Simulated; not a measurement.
# Lu2Mn2O6, PBE: a self-consistent calculation at fixed positions

Program: an electronic-structure code (development build), plane waves with its own PAW datasets. The cell is a known structure type with other elements put in, then strained and with its atoms displaced. It was generated, and needn't be a real material.

## Input

Lengths are in Å, energies in eV and positions fractional. Keys for the starting density, mixing and convergence are left out.

```yaml
crystal:
  lattice:
    - [2.610145, 4.574325, 0.114019]
    - [-2.762972, 4.66256, 0.048526]
    - [0.109487, -2.99507, 4.933943]
  atoms:
    - { symbol: Lu, position: [0.248794, 0.181821, 0.619278] }
    - { symbol: Lu, position: [0.708596, 0.722852, 0.132719] }
    - { symbol: Mn, position: [0.985676, 0.068283, 0.009758] }
    - { symbol: Mn, position: [0.496936, 0.511861, 0.521656] }
    - { symbol: O, position: [0.139446, 0.417416, 0.327603] }
    - { symbol: O, position: [0.786539, 0.087047, 0.310561] }
    - { symbol: O, position: [0.413836, 0.768701, 0.275223] }
    - { symbol: O, position: [0.284149, 0.906361, 0.79266] }
    - { symbol: O, position: [0.934728, 0.654653, 0.838513] }
    - { symbol: O, position: [0.582526, 0.347043, 0.849202] }
kpoints:
  mp_grid: { grid: [4, 4, 4], shift: [0.0, 0.0, 0.5] }
magnetization:
  spin_polarized: false
scf:
  occupations: { method: fermi_dirac }
  lower_state_search: "off"
hamiltonian:
  pseudopotentials: { kind: paw }
  xc: pbe
basis:
  ecutwfc: 420
```

## Result

- Free energy: -40671.2854 eV per cell, -4067.1285 eV per atom (its zero depends on the PAW datasets)
- Energy extrapolated to zero smearing: -40671.0497 eV per cell
- Valence electrons: 116
- k-points at the start of the run: 32
- Spin: not polarised

Electrons near each atom are the smooth valence density's integral over a sphere (radii in Å: Lu 1.40, Mn 1.40, O 0.95). The spheres may overlap, only waves up to 11 Å⁻¹ are summed, and the values aren't ionic charges.

| Atom | Electrons |
|---|---|
| Lu 1 | 23.25 |
| Lu 2 | 23.71 |
| Mn 3 | 14.41 |
| Mn 4 | 14.46 |
| O 5 | 5.66 |
| O 6 | 5.68 |
| O 7 | 5.72 |
| O 8 | 5.69 |
| O 9 | 5.57 |
| O 10 | 5.71 |

Long-wave Fourier components of the smooth valence density, as the integral over the cell of the density times exp(-iG·r), in electrons:

| h k l | d, Å | Re | Im |
|---|---|---|---|
| 0 0 1 | 4.985 | 0.93 | -1.32 |
| 0 1 0 | 4.488 | 2.86 | 0.34 |
| 1 0 0 | 4.423 | -5.97 | -1.87 |
| 1 1 -1 | 4.367 | 1.72 | -5.59 |
| 0 1 -1 | 3.993 | -11.2 | 18.1 |
| 1 1 0 | 3.990 | -9.75 | -20.2 |
| 1 0 -1 | 3.837 | -8.88 | 28.5 |
| 1 0 1 | 2.951 | 39.2 | 27.3 |
| 0 1 1 | 2.923 | 30.8 | 23.0 |
| 1 1 -2 | 2.856 | 35.1 | -28.1 |
| 1 2 -1 | 2.709 | 33.6 | -5.35 |
| 1 -1 0 | 2.685 | 40.7 | 0.74 |
| 2 1 -1 | 2.631 | 37.0 | -6.48 |
| 1 1 1 | 2.551 | 1.68 | 0.05 |

This state isn't known to be the ground state. Spin polarisation was switched off, and a magnetic state may lie much lower.
